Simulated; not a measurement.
# IrO6Ca2Sr, LDA with spin-orbit coupling: a self-consistent calculation at fixed positions

Program: an electronic-structure code (development build), plane waves with its own PAW datasets. The cell is a known structure type with other elements put in, at an estimated volume. It was generated, and needn't be a real material.

## Input

Lengths are in Å, energies in eV and positions fractional. Keys for the starting density, mixing and convergence are left out.

```yaml
crystal:
  lattice:
    - [5.813603, 0.0, 0.0]
    - [2.864519, 5.058906, 0.0]
    - [2.864519, 1.66987, 4.775357]
  atoms:
    - { symbol: Ir, position: [0.5, 0.5, 0.5] }
    - { symbol: O, position: [0.7222, 0.7222, 0.2747] }
    - { symbol: O, position: [0.2747, 0.7222, 0.7222] }
    - { symbol: O, position: [0.7222, 0.2747, 0.7222] }
    - { symbol: O, position: [0.2778, 0.2778, 0.7253] }
    - { symbol: O, position: [0.2778, 0.7253, 0.2778] }
    - { symbol: O, position: [0.7253, 0.2778, 0.2778] }
    - { symbol: Ca, position: [0.2505, 0.2505, 0.2505] }
    - { symbol: Ca, position: [0.7495, 0.7495, 0.7495] }
    - { symbol: Sr, position: [0.0, 0.0, 0.0] }
kpoints:
  mp_grid: { grid: [4, 4, 4], shift: [0.0, 0.0, 0.0] }
magnetization:
  noncollinear: true
  spin_orbit: true
scf:
  occupations: { method: fermi_dirac }
hamiltonian:
  pseudopotentials: { kind: paw_fr }
  xc: lda
basis:
  ecutwfc: 420
```

## Result

- Free energy: -22019.4976 eV per cell, -2201.9498 eV per atom (its zero depends on the PAW datasets)
- Energy extrapolated to zero smearing: -22019.4234 eV per cell
- Valence electrons: 83
- k-points at the start of the run: 13
- Spin: spinor wavefunctions, with every site's spin moment under 0.01 μB

Electrons near each atom are the smooth valence density's integral over a sphere (radii in Å: Ir 1.40, O 0.95, Ca 1.40, Sr 1.40). The spheres may overlap, only waves up to 11 Å⁻¹ are summed, and the values aren't ionic charges.

| Atom | Electrons |
|---|---|
| Ir 1 | 17.97 |
| O 2 | 5.73 |
| O 3 | 5.73 |
| O 4 | 5.73 |
| O 5 | 5.73 |
| O 6 | 5.73 |
| O 7 | 5.73 |
| Ca 8 | 8.24 |
| Ca 9 | 8.24 |
| Sr 10 | 8.49 |

Long-wave Fourier components of the smooth valence density, as its integral over the cell times exp(-iG·r), in electrons:

| h k l | d, Å | Re | Im |
|---|---|---|---|
| 0 0 1 | 4.775 | -11.5 | 0.00 |
| 0 1 0 | 4.775 | -11.5 | 0.00 |
| 1 0 0 | 4.775 | -11.5 | 0.00 |
| 1 1 1 | 4.729 | -12.2 | 0.00 |
| 1 1 0 | 4.125 | 16.0 | 0.00 |
| 0 1 1 | 4.125 | 16.0 | 0.00 |
| 1 0 1 | 4.125 | 16.0 | 0.00 |
| 0 1 -1 | 2.928 | 16.9 | 0.00 |
| 1 0 -1 | 2.928 | 16.9 | 0.00 |
| 1 -1 0 | 2.928 | 16.9 | 0.00 |
| 1 2 1 | 2.907 | 17.0 | 0.00 |
| 1 1 2 | 2.907 | 17.0 | 0.00 |
| 2 1 1 | 2.907 | 17.0 | 0.00 |
| 1 1 -1 | 2.496 | -2.93 | 0.00 |

This state isn't known to be the ground state.
